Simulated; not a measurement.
# Sr2MnO4, PBE +U: a self-consistent calculation at fixed positions

Program: an electronic-structure code (development build), plane waves with its own PAW datasets. The cell is strained, with displaced atoms. It was generated, and needn't be a real material.

## Input

Lengths are in Å, energies in eV and positions fractional. Keys for the starting density, mixing and convergence are left out.

```yaml
crystal:
  lattice:
    - [-0.011565, 3.706404, 1.7e-05]
    - [3.714299, -0.011565, -0.033408]
    - [1.906486, 1.847391, -6.136136]
  atoms:
    - { symbol: Sr, position: [0.355978, 0.346267, 0.271623] }
    - { symbol: Sr, position: [0.638181, 0.67405, 0.692881] }
    - { symbol: Mn, position: [0.005126, 0.984613, 0.993772] }
    - { symbol: O, position: [0.462572, 0.994486, 0.014743] }
    - { symbol: O, position: [0.984609, 0.490143, 0.000754] }
    - { symbol: O, position: [0.151805, 0.150246, 0.679153] }
    - { symbol: O, position: [0.820817, 0.857514, 0.328693] }
kpoints:
  mp_grid: { grid: [5, 5, 3], shift: [0.0, 0.5, 0.5] }
magnetization:
  spin_polarized: true
scf:
  occupations: { method: fermi_dirac }
hamiltonian:
  pseudopotentials: { kind: paw }
  xc: pbe
  hubbard: { projectors: atomic, sites: [{ species: Mn, l: d, u_eff: 2.41 }] }
basis:
  ecutwfc: 420
```

## Result

- Free energy: -13261.6271 eV per cell, -1894.5182 eV per atom (its zero depends on the PAW datasets)
- Energy extrapolated to zero smearing: -13261.6254 eV per cell
- Valence electrons: 59
- k-points at the start of the run: 38
- Spin: collinear
- Total spin moment of the cell: about 3.0 μB

Electrons near each atom are the smooth valence density's integral over a sphere (radii in Å: Sr 1.40, Mn 1.40, O 0.95). The spheres may overlap, only waves up to 11 Å⁻¹ are summed, and the values aren't ionic charges. The spin moments are the program's own, from other spheres that don't overlap.

| Atom | Electrons | Spin moment, μB |
|---|---|---|
| Sr 1 | 8.27 | 0.01 |
| Sr 2 | 8.25 | 0.00 |
| Mn 3 | 16.10 | 2.33 |
| O 4 | 5.83 | 0.07 |
| O 5 | 5.81 | 0.05 |
| O 6 | 5.67 | 0.01 |
| O 7 | 5.68 | -0.02 |

Eigenvalues of the Hubbard occupation matrices (spin up; spin down):

- Mn 3 3d: 0.59 0.64 0.99 1.00 1.00; 0.24 0.25 0.27 0.47 0.47

Long-wave Fourier components of the smooth valence density, as its integral over the cell times exp(-iG·r), in electrons:

| h k l | d, Å | Re | Im |
|---|---|---|---|
| 0 0 1 | 6.119 | 15.6 | -0.37 |
| 0 1 1 | 3.572 | 7.43 | 0.34 |
| 1 0 1 | 3.547 | 9.88 | -0.72 |
| 1 0 0 | 3.547 | 9.16 | -0.74 |
| 0 1 0 | 3.536 | 11.3 | 1.18 |
| 0 0 2 | 3.059 | 5.57 | -1.64 |
| 0 1 2 | 2.771 | 8.09 | 2.63 |
| 1 0 2 | 2.743 | 8.59 | 2.13 |
| 1 0 -1 | 2.743 | 8.86 | -3.30 |
| 0 1 -1 | 2.722 | 8.96 | -0.57 |
| 1 -1 0 | 2.632 | 17.1 | -0.66 |
| 1 1 1 | 2.615 | 17.2 | 0.42 |
| 1 -1 -1 | 2.429 | -3.77 | -3.33 |
| 1 1 2 | 2.416 | -3.89 | 0.12 |

This state isn't known to be the ground state.
